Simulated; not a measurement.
# Au3Y3In3, PBE: a self-consistent calculation at fixed positions

Program: an electronic-structure code (development build), plane waves with its own PAW datasets. The cell matches entry 1510198 of the Crystallography Open Database, at 0.973 times its volume per atom.

## Input

Lengths are in Å, energies in eV and positions fractional. Keys for the starting density, mixing and convergence are left out.

```yaml
crystal:
  lattice:
    - [3.810518, 6.600009, 0.0]
    - [-3.810518, 6.600009, 0.0]
    - [0.0, 0.0, 3.871458]
  atoms:
    - { symbol: Au, position: [0.3333, 0.3334, 0.0] }
    - { symbol: Au, position: [0.6667, 0.6666, 0.0] }
    - { symbol: "Y", position: [0.585, 0.415, 0.5] }
    - { symbol: "Y", position: [0.415, 0.0, 0.5] }
    - { symbol: "Y", position: [0.0, 0.585, 0.5] }
    - { symbol: Au, position: [0.0, 0.0, 0.5] }
    - { symbol: In, position: [0.245, 0.755, 0.0] }
    - { symbol: In, position: [0.755, 0.0, 0.0] }
    - { symbol: In, position: [0.0, 0.245, 0.0] }
kpoints:
  mp_grid: { grid: [3, 3, 5], shift: [0.0, 0.0, 0.0] }
magnetization:
  spin_polarized: false
scf:
  occupations: { method: fermi_dirac }
  lower_state_search: "off"
hamiltonian:
  pseudopotentials: { kind: paw }
  xc: pbe
basis:
  ecutwfc: 420
```

## Result

- Free energy: -67794.0771 eV per cell, -7532.6752 eV per atom (its zero depends on the PAW datasets)
- Energy extrapolated to zero smearing: -67794.0434 eV per cell
- Valence electrons: 129
- k-points at the start of the run: 12
- Spin: not polarised

Electrons near each atom are the smooth valence density's integral over a sphere (radii in Å: Au 1.40, Y 1.40, In 1.40). The spheres may overlap, only waves up to 11 Å⁻¹ are summed, and the values aren't ionic charges.

| Atom | Electrons |
|---|---|
| Au 1 | 17.99 |
| Au 2 | 17.99 |
| Y 3 | 8.88 |
| Y 4 | 8.88 |
| Y 5 | 8.88 |
| Au 6 | 18.15 |
| In 7 | 11.65 |
| In 8 | 11.65 |
| In 9 | 11.65 |

Long-wave Fourier components of the smooth valence density, as its integral over the cell times exp(-iG·r), in electrons:

| h k l | d, Å | Re | Im |
|---|---|---|---|
| 0 1 0 | 6.600 | 5.48 | 0.00 |
| 1 0 0 | 6.600 | 5.50 | 0.00 |
| 1 1 0 | 6.600 | 5.50 | 0.00 |
| 0 0 1 | 3.872 | 21.3 | 0.00 |
| 1 -1 0 | 3.811 | 25.2 | 4.98 |
| 1 2 0 | 3.811 | 25.2 | 4.98 |
| 2 1 0 | 3.811 | 25.2 | -4.98 |
| 0 1 1 | 3.339 | -12.6 | 0.00 |
| 0 1 -1 | 3.339 | -12.6 | 0.00 |
| 1 0 1 | 3.339 | -12.5 | 0.00 |
| 1 0 -1 | 3.339 | -12.5 | 0.00 |
| 1 1 1 | 3.339 | -12.5 | 0.00 |
| 1 1 -1 | 3.339 | -12.5 | 0.00 |
| 0 2 0 | 3.300 | 3.14 | 0.00 |

This state isn't known to be the ground state.
